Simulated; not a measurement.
# La4H8, LDA: a self-consistent calculation at fixed positions

Program: an electronic-structure code (development build), plane waves with its own PAW datasets. The cell is a known structure type with other elements put in, then strained and with its atoms displaced. It was generated, and needn't be a real material.

## Input

Lengths are in Å, energies in eV and positions fractional. Keys for the starting density, mixing and convergence are left out.

```yaml
crystal:
  lattice:
    - [6.331003, 0.026086, -0.027283]
    - [0.015817, 3.834801, -0.022571]
    - [-0.031323, -0.042736, 7.239437]
  atoms:
    - { symbol: La, position: [0.294017, 0.172256, 0.901089] }
    - { symbol: La, position: [0.254308, 0.779713, 0.404844] }
    - { symbol: La, position: [0.794908, 0.257835, 0.614578] }
    - { symbol: La, position: [0.779755, 0.739122, 0.091147] }
    - { symbol: H, position: [0.620482, 0.234048, 0.904163] }
    - { symbol: H, position: [0.862908, 0.702272, 0.438895] }
    - { symbol: H, position: [0.123986, 0.244038, 0.573583] }
    - { symbol: H, position: [0.36095, 0.740411, 0.094091] }
    - { symbol: H, position: [0.080947, 0.258846, 0.127057] }
    - { symbol: H, position: [0.464521, 0.792896, 0.647234] }
    - { symbol: H, position: [0.551567, 0.294381, 0.293285] }
    - { symbol: H, position: [0.932506, 0.766311, 0.859973] }
kpoints:
  mp_grid: { grid: [3, 5, 3], shift: [0.5, 0.0, 0.0] }
magnetization:
  spin_polarized: false
scf:
  occupations: { method: fermi_dirac }
  lower_state_search: "off"
hamiltonian:
  pseudopotentials: { kind: paw }
  xc: lda
basis:
  ecutwfc: 420
```

## Result

- Free energy: -24434.0186 eV per cell, -2036.1682 eV per atom (its zero depends on the PAW datasets)
- Energy extrapolated to zero smearing: -24433.8968 eV per cell
- Valence electrons: 52
- k-points at the start of the run: 23
- Spin: not polarised

Electrons near each atom are the smooth valence density's integral over a sphere (radii in Å: La 1.40, H 0.66). The spheres may overlap, only waves up to 11 Å⁻¹ are summed, and the values aren't ionic charges.

| Atom | Electrons |
|---|---|
| La 1 | 8.30 |
| La 2 | 8.24 |
| La 3 | 8.26 |
| La 4 | 8.27 |
| H 5 | 0.68 |
| H 6 | 0.65 |
| H 7 | 0.68 |
| H 8 | 0.65 |
| H 9 | 0.62 |
| H 10 | 0.62 |
| H 11 | 0.56 |
| H 12 | 0.67 |

Long-wave Fourier components of the smooth valence density, as its integral over the cell times exp(-iG·r), in electrons:

| h k l | d, Å | Re | Im |
|---|---|---|---|
| 0 0 1 | 7.239 | 0.98 | 1.24 |
| 1 0 0 | 6.331 | 1.29 | -0.16 |
| 1 0 -1 | 4.786 | -1.02 | 1.14 |
| 1 0 1 | 4.745 | -3.21 | 0.65 |
| 0 1 0 | 3.834 | 2.94 | 0.51 |
| 0 0 2 | 3.619 | 7.25 | -0.57 |
| 0 1 -1 | 3.405 | -8.88 | -1.53 |
| 0 1 1 | 3.372 | 11.1 | 1.53 |
| 1 1 0 | 3.292 | -0.65 | -3.18 |
| 1 -1 0 | 3.268 | -1.11 | -4.17 |
| 2 0 0 | 3.165 | -13.7 | 6.25 |
| 1 0 -2 | 3.154 | -12.0 | 2.12 |
| 1 0 2 | 3.131 | 14.0 | -3.69 |
| 1 1 -1 | 3.013 | -12.3 | 2.21 |

This state isn't known to be the ground state.
